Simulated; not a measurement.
# SrGeO3, PBE: a self-consistent calculation at fixed positions

Program: an electronic-structure code (development build), plane waves with its own PAW datasets. The cell matches entry 1551298 of the Crystallography Open Database, at 1.027 times its volume per atom.

## Input

Lengths are in Å, energies in eV and positions fractional. Keys for the starting density, mixing and convergence are left out.

```yaml
crystal:
  lattice:
    - [3.829933, 0.0, 0.0]
    - [0.0, 3.829933, 0.0]
    - [0.0, 0.0, 3.829933]
  atoms:
    - { symbol: Sr, position: [0.0, 0.0, 0.0] }
    - { symbol: Ge, position: [0.5, 0.5, 0.5] }
    - { symbol: O, position: [0.0, 0.5, 0.5] }
    - { symbol: O, position: [0.5, 0.0, 0.5] }
    - { symbol: O, position: [0.5, 0.5, 0.0] }
kpoints:
  mp_grid: { grid: [5, 5, 5], shift: [0.0, 0.0, 0.0] }
magnetization:
  spin_polarized: false
scf:
  occupations: { method: gaussian, width: 0.0577 }
  lower_state_search: "off"
hamiltonian:
  pseudopotentials: { kind: paw }
  xc: pbe
basis:
  ecutwfc: 420
```

## Result

- Free energy: -9544.8868 eV per cell, -1908.9774 eV per atom (its zero depends on the PAW datasets)
- Energy extrapolated to zero smearing: -9544.8868 eV per cell
- Valence electrons: 42
- k-points at the start of the run: 10
- Spin: not polarised

Electrons near each atom are the smooth valence density's integral over a sphere (radii in Å: Sr 1.40, Ge 1.40, O 0.95). The spheres may overlap, only waves up to 11 Å⁻¹ are summed, and the values aren't ionic charges.

| Atom | Electrons |
|---|---|
| Sr 1 | 8.13 |
| Ge 2 | 14.18 |
| O 3 | 5.77 |
| O 4 | 5.77 |
| O 5 | 5.77 |

Long-wave Fourier components of the smooth valence density, as its integral over the cell times exp(-iG·r), in electrons:

| h k l | d, Å | Re | Im |
|---|---|---|---|
| 0 0 1 | 3.830 | -9.73 | 0.00 |
| 0 1 0 | 3.830 | -9.73 | 0.00 |
| 1 0 0 | 3.830 | -9.73 | 0.00 |
| 0 1 1 | 2.708 | 8.76 | 0.00 |
| 0 1 -1 | 2.708 | 8.76 | 0.00 |
| 1 0 1 | 2.708 | 8.76 | 0.00 |
| 1 0 -1 | 2.708 | 8.76 | 0.00 |
| 1 1 0 | 2.708 | 8.76 | 0.00 |
| 1 -1 0 | 2.708 | 8.76 | 0.00 |
| 1 1 1 | 2.211 | 5.42 | 0.00 |
| 1 1 -1 | 2.211 | 5.42 | 0.00 |
| 1 -1 1 | 2.211 | 5.42 | 0.00 |
| 1 -1 -1 | 2.211 | 5.42 | 0.00 |
| 0 0 2 | 1.915 | 17.7 | 0.00 |

This state isn't known to be the ground state.
